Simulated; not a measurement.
# N8Be4Si4, a composed functional: a self-consistent calculation at fixed positions

Program: an electronic-structure code (development build), plane waves with its own PAW datasets. The cell is a slab in vacuum. It was generated, and needn't be a real material.

## Input

Lengths are in Å, energies in eV and positions fractional. Keys for the starting density, mixing and convergence are left out.

```yaml
crystal:
  lattice:
    - [4.95363, 0.0, 0.0]
    - [0.186063, 11.0745, 0.0]
    - [0.0, 0.0, 18.71332778]
  atoms:
    - { symbol: "N", position: [0.07487, 0.040727, 0.46346303] }
    - { symbol: "N", position: [0.913202, 0.786893, 0.45422172] }
    - { symbol: "N", position: [0.415181, 0.380034, 0.52531525] }
    - { symbol: "N", position: [0.589967, 0.126324, 0.52822593] }
    - { symbol: Be, position: [0.993355, 0.327053, 0.54577828] }
    - { symbol: Be, position: [0.895904, 0.075894, 0.54551541] }
    - { symbol: Be, position: [0.420642, 0.026169, 0.46504486] }
    - { symbol: Be, position: [0.619035, 0.749106, 0.47806912] }
    - { symbol: "N", position: [0.105508, 0.567715, 0.46423121] }
    - { symbol: "N", position: [0.916818, 0.317906, 0.4551869] }
    - { symbol: "N", position: [0.401095, 0.868314, 0.52723045] }
    - { symbol: "N", position: [0.523149, 0.626191, 0.52295535] }
    - { symbol: Si, position: [0.051065, 0.826647, 0.54142346] }
    - { symbol: Si, position: [0.844414, 0.568916, 0.54023758] }
    - { symbol: Si, position: [0.390986, 0.514632, 0.47677849] }
    - { symbol: Si, position: [0.588216, 0.264011, 0.48233829] }
kpoints:
  mp_grid: { grid: [4, 2, 1], shift: [0.0, 0.5, 0.0] }
magnetization:
  spin_polarized: false
scf:
  occupations: { method: cold, width: 0.0423 }
  lower_state_search: "off"
hamiltonian:
  pseudopotentials: { kind: paw }
  xc: { exchange: r2scan, correlation: pbesol }
efield:
  axis: 3
  dipole_correction: true
basis:
  ecutwfc: 500
```

## Result

- Free energy: -6015.1552 eV per cell, -375.9472 eV per atom (its zero depends on the PAW datasets)
- Energy extrapolated to zero smearing: -6015.1552 eV per cell
- Valence electrons: 64
- k-points at the start of the run: 4
- Spin: not polarised

Electrons near each atom are the smooth valence density's integral over a sphere (radii in Å: N 1.02, Be 1.31, Si 1.40). The spheres may overlap, only waves up to 11 Å⁻¹ are summed, and the values aren't ionic charges.

| Atom | Electrons |
|---|---|
| N 1 | 4.54 |
| N 2 | 4.75 |
| N 3 | 5.04 |
| N 4 | 5.02 |
| Be 5 | 1.73 |
| Be 6 | 2.30 |
| Be 7 | 2.11 |
| Be 8 | 3.14 |
| N 9 | 5.03 |
| N 10 | 4.73 |
| N 11 | 4.72 |
| N 12 | 5.26 |
| Si 13 | 3.73 |
| Si 14 | 3.80 |
| Si 15 | 5.74 |
| Si 16 | 4.68 |

Long-wave Fourier components of the smooth valence density, as its integral over the cell times exp(-iG·r), in electrons:

| h k l | d, Å | Re | Im |
|---|---|---|---|
| 0 0 1 | 18.713 | -61.3 | -0.48 |
| 0 1 0 | 11.075 | -3.84 | 2.02 |
| 0 1 1 | 9.531 | 3.27 | -1.60 |
| 0 1 -1 | 9.531 | 4.14 | -2.12 |
| 0 0 2 | 9.357 | 53.9 | 1.00 |
| 0 1 2 | 7.147 | -2.60 | 0.94 |
| 0 1 -2 | 7.147 | -4.02 | 1.95 |
| 0 0 3 | 6.238 | -43.4 | -1.49 |
| 0 2 0 | 5.537 | -0.19 | -0.34 |
| 0 1 3 | 5.435 | 2.04 | -0.17 |
| 0 1 -3 | 5.435 | 3.51 | -1.63 |
| 0 2 1 | 5.310 | 0.19 | 0.86 |
| 0 2 -1 | 5.310 | 0.04 | 0.04 |
| 1 0 0 | 4.953 | -0.30 | -0.12 |

This state isn't known to be the ground state.
